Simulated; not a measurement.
# RhBe, a composed functional: a self-consistent calculation at fixed positions

Program: an electronic-structure code (development build), plane waves with its own PAW datasets. The cell is a known structure type with other elements put in, at an estimated volume. It was generated, and needn't be a real material.

## Input

Lengths are in Å, energies in eV and positions fractional. Keys for the starting density, mixing and convergence are left out.

```yaml
crystal:
  lattice:
    - [2.816197, 0.0, 0.0]
    - [0.0, 2.816197, 0.0]
    - [0.0, 0.0, 2.816197]
  atoms:
    - { symbol: Rh, position: [0.5, 0.5, 0.5] }
    - { symbol: Be, position: [0.0, 0.0, 0.0] }
kpoints:
  mp_grid: { grid: [4, 4, 4], shift: [0, 0, 0] }
magnetization:
  spin_polarized: false
scf:
  occupations: { method: fermi_dirac }
hamiltonian:
  pseudopotentials: { kind: paw }
  xc: { exchange: pbe, correlation: pbe, exx: { coeff: 0.379 } }
basis:
  ecutwfc: 420
```

## Result

The hybrid ran on the mesh above. Its free energy and density were then corrected to a 6×6×6 mesh, by adding the change that a PBE run showed between the two meshes.

- Free energy: -6499.4767 eV per cell, -3249.7383 eV per atom (its zero depends on the PAW datasets)
- Valence electrons: 19
- k-points at the start of the run: 10
- Spin: not polarised

Electrons near each atom are the smooth valence density's integral over a sphere (radii in Å: Rh 1.40, Be 1.31). The spheres may overlap, only waves up to 11 Å⁻¹ are summed, and the values aren't ionic charges.

| Atom | Electrons |
|---|---|
| Rh 1 | 16.53 |
| Be 2 | 2.20 |

Long-wave Fourier components of the smooth valence density, as its integral over the cell times exp(-iG·r), in electrons:

| h k l | d, Å | Re | Im |
|---|---|---|---|
| 0 0 1 | 2.816 | -9.70 | 0.00 |
| 0 1 0 | 2.816 | -9.70 | 0.00 |
| 1 0 0 | 2.816 | -9.70 | 0.00 |
| 0 1 1 | 1.991 | 6.62 | 0.00 |
| 0 1 -1 | 1.991 | 6.62 | 0.00 |
| 1 0 1 | 1.991 | 6.62 | 0.00 |
| 1 0 -1 | 1.991 | 6.62 | 0.00 |
| 1 1 0 | 1.991 | 6.62 | 0.00 |
| 1 -1 0 | 1.991 | 6.62 | 0.00 |
| 1 1 1 | 1.626 | -4.65 | 0.00 |
| 1 1 -1 | 1.626 | -4.65 | 0.00 |
| 1 -1 1 | 1.626 | -4.65 | 0.00 |
| 1 -1 -1 | 1.626 | -4.65 | 0.00 |
| 0 0 2 | 1.408 | 3.05 | 0.00 |

This state isn't known to be the ground state.
